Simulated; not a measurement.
# Mg2Dy4Si4, PBE: a self-consistent calculation at fixed positions

Program: an electronic-structure code (development build), plane waves with its own PAW datasets. The cell is strained, with displaced atoms. It was generated, and needn't be a real material.

## Input

Lengths are in Å, energies in eV and positions fractional. Keys for the starting density, mixing and convergence are left out.

```yaml
crystal:
  lattice:
    - [7.243397, -0.040866, 0.002318]
    - [-0.040866, 7.219019, 0.011283]
    - [0.001361, 0.006624, 4.23922]
  atoms:
    - { symbol: Mg, position: [0.992833, 0.980239, 0.991666] }
    - { symbol: Mg, position: [0.512427, 0.478057, 0.968336] }
    - { symbol: Dy, position: [0.181226, 0.693244, 0.482046] }
    - { symbol: Dy, position: [0.321459, 0.166612, 0.496675] }
    - { symbol: Dy, position: [0.795097, 0.284701, 0.48441] }
    - { symbol: Dy, position: [0.707859, 0.821501, 0.546773] }
    - { symbol: Si, position: [0.40095, 0.91857, 0.990722] }
    - { symbol: Si, position: [0.123719, 0.410447, 0.040158] }
    - { symbol: Si, position: [0.61918, 0.142481, 0.971143] }
    - { symbol: Si, position: [0.855487, 0.589082, 0.983285] }
  symmetry: { detect: false, time_reversal: true }
kpoints:
  mp_grid: { grid: [3, 3, 4], shift: [0.0, 0.5, 0.0] }
magnetization:
  spin_polarized: true
scf:
  occupations: { method: fermi_dirac }
  lower_state_search: "off"
hamiltonian:
  pseudopotentials: { kind: paw }
  xc: pbe
basis:
  ecutwfc: 420
```

## Result

- Free energy: -48817.0964 eV per cell, -4881.7096 eV per atom (its zero depends on the PAW datasets)
- Energy extrapolated to zero smearing: -48816.7482 eV per cell
- Valence electrons: 116
- k-points at the start of the run: 19
- Spin: collinear
- Total spin moment of the cell: about 0.0 μB

Electrons near each atom are the smooth valence density's integral over a sphere (radii in Å: Mg 1.40, Dy 1.40, Si 1.40). The spheres may overlap, only waves up to 11 Å⁻¹ are summed, and the values aren't ionic charges. The spin moments are the program's own, from other spheres that don't overlap.

| Atom | Electrons | Spin moment, μB |
|---|---|---|
| Mg 1 | 8.95 | 0.00 |
| Mg 2 | 9.05 | 0.00 |
| Dy 3 | 17.80 | 4.69 |
| Dy 4 | 17.86 | -4.73 |
| Dy 5 | 17.92 | -4.71 |
| Dy 6 | 17.86 | 4.70 |
| Si 7 | 3.47 | 0.00 |
| Si 8 | 3.33 | 0.01 |
| Si 9 | 3.69 | 0.00 |
| Si 10 | 3.43 | 0.00 |

Long-wave Fourier components of the smooth valence density, as its integral over the cell times exp(-iG·r), in electrons:

| h k l | d, Å | Re | Im |
|---|---|---|---|
| 1 0 0 | 7.243 | -0.67 | 3.87 |
| 0 1 0 | 7.219 | 6.07 | -1.20 |
| 1 -1 0 | 5.142 | -0.43 | -6.35 |
| 1 1 0 | 5.084 | 4.44 | 7.43 |
| 0 0 1 | 4.239 | -36.0 | 3.19 |
| 0 1 1 | 3.660 | -9.05 | 2.02 |
| 1 0 1 | 3.660 | -5.62 | -3.46 |
| 1 0 -1 | 3.658 | 4.79 | 3.86 |
| 0 1 -1 | 3.651 | -1.36 | -1.85 |
| 2 0 0 | 3.622 | -26.7 | 0.10 |
| 0 2 0 | 3.609 | -22.5 | -0.70 |
| 1 -1 -1 | 3.274 | 22.4 | -6.87 |
| 1 -1 1 | 3.268 | 18.6 | 7.34 |
| 1 1 1 | 3.260 | 15.7 | -6.45 |

This state isn't known to be the ground state. An open f shell has many self-consistent states, and a run often ends in a higher one.
